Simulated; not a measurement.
# ReO6YSr2, r2SCAN: a self-consistent calculation at fixed positions

Program: an electronic-structure code (development build), plane waves with its own PAW datasets. The cell is strained, with displaced atoms. It was generated, and needn't be a real material.

## Input

Lengths are in Å, energies in eV and positions fractional. Keys for the starting density, mixing and convergence are left out.

```yaml
crystal:
  lattice:
    - [0.018113, 4.098192, 4.110215]
    - [4.15166, -0.010384, 4.138712]
    - [4.143027, 4.118056, -0.001752]
  atoms:
    - { symbol: Re, position: [0.995454, 0.996894, 0.004154] }
    - { symbol: O, position: [0.748167, 0.255368, 0.237958] }
    - { symbol: O, position: [0.239618, 0.758711, 0.258841] }
    - { symbol: O, position: [0.239927, 0.758955, 0.751831] }
    - { symbol: O, position: [0.750406, 0.241471, 0.761176] }
    - { symbol: O, position: [0.246931, 0.250529, 0.753214] }
    - { symbol: O, position: [0.754156, 0.746936, 0.247713] }
    - { symbol: "Y", position: [0.4968, 0.500779, 0.503526] }
    - { symbol: Sr, position: [0.250289, 0.259984, 0.241751] }
    - { symbol: Sr, position: [0.746344, 0.7547, 0.744625] }
kpoints:
  mp_grid: { grid: [4, 4, 4], shift: [0.5, 0.0, 0.0] }
magnetization:
  spin_polarized: false
scf:
  occupations: { method: fermi_dirac }
  lower_state_search: "off"
hamiltonian:
  pseudopotentials: { kind: paw }
  xc: r2scan
basis:
  ecutwfc: 500
```

## Result

- Free energy: -25273.7535 eV per cell, -2527.3753 eV per atom (its zero depends on the PAW datasets)
- Energy extrapolated to zero smearing: -25273.6579 eV per cell
- Valence electrons: 82
- k-points at the start of the run: 32
- Spin: not polarised

Electrons near each atom are the smooth valence density's integral over a sphere (radii in Å: Re 1.40, O 0.95, Y 1.40, Sr 1.40). The spheres may overlap, only waves up to 11 Å⁻¹ are summed, and the values aren't ionic charges.

| Atom | Electrons |
|---|---|
| Re 1 | 13.85 |
| O 2 | 5.73 |
| O 3 | 5.74 |
| O 4 | 5.74 |
| O 5 | 5.75 |
| O 6 | 5.73 |
| O 7 | 5.74 |
| Y 8 | 9.73 |
| Sr 9 | 7.94 |
| Sr 10 | 7.94 |

Long-wave Fourier components of the smooth valence density, as its integral over the cell times exp(-iG·r), in electrons:

| h k l | d, Å | Re | Im |
|---|---|---|---|
| 0 1 0 | 4.782 | 3.80 | 0.25 |
| 0 0 1 | 4.769 | 4.30 | -0.10 |
| 1 1 1 | 4.766 | 3.81 | 0.29 |
| 1 0 0 | 4.738 | 4.15 | 0.17 |
| 0 1 1 | 4.138 | 15.6 | -0.70 |
| 1 1 0 | 4.125 | 15.6 | 1.26 |
| 1 0 1 | 4.113 | 15.6 | 0.34 |
| 1 2 1 | 2.931 | 13.0 | -0.28 |
| 0 1 -1 | 2.924 | 12.9 | -1.70 |
| 1 1 2 | 2.921 | 13.0 | 0.60 |
| 1 -1 0 | 2.914 | 13.0 | -0.43 |
| 1 0 -1 | 2.912 | 12.9 | 1.16 |
| 2 1 1 | 2.902 | 12.8 | 1.19 |
| 0 2 1 | 2.498 | 2.38 | 0.19 |

This state isn't known to be the ground state.
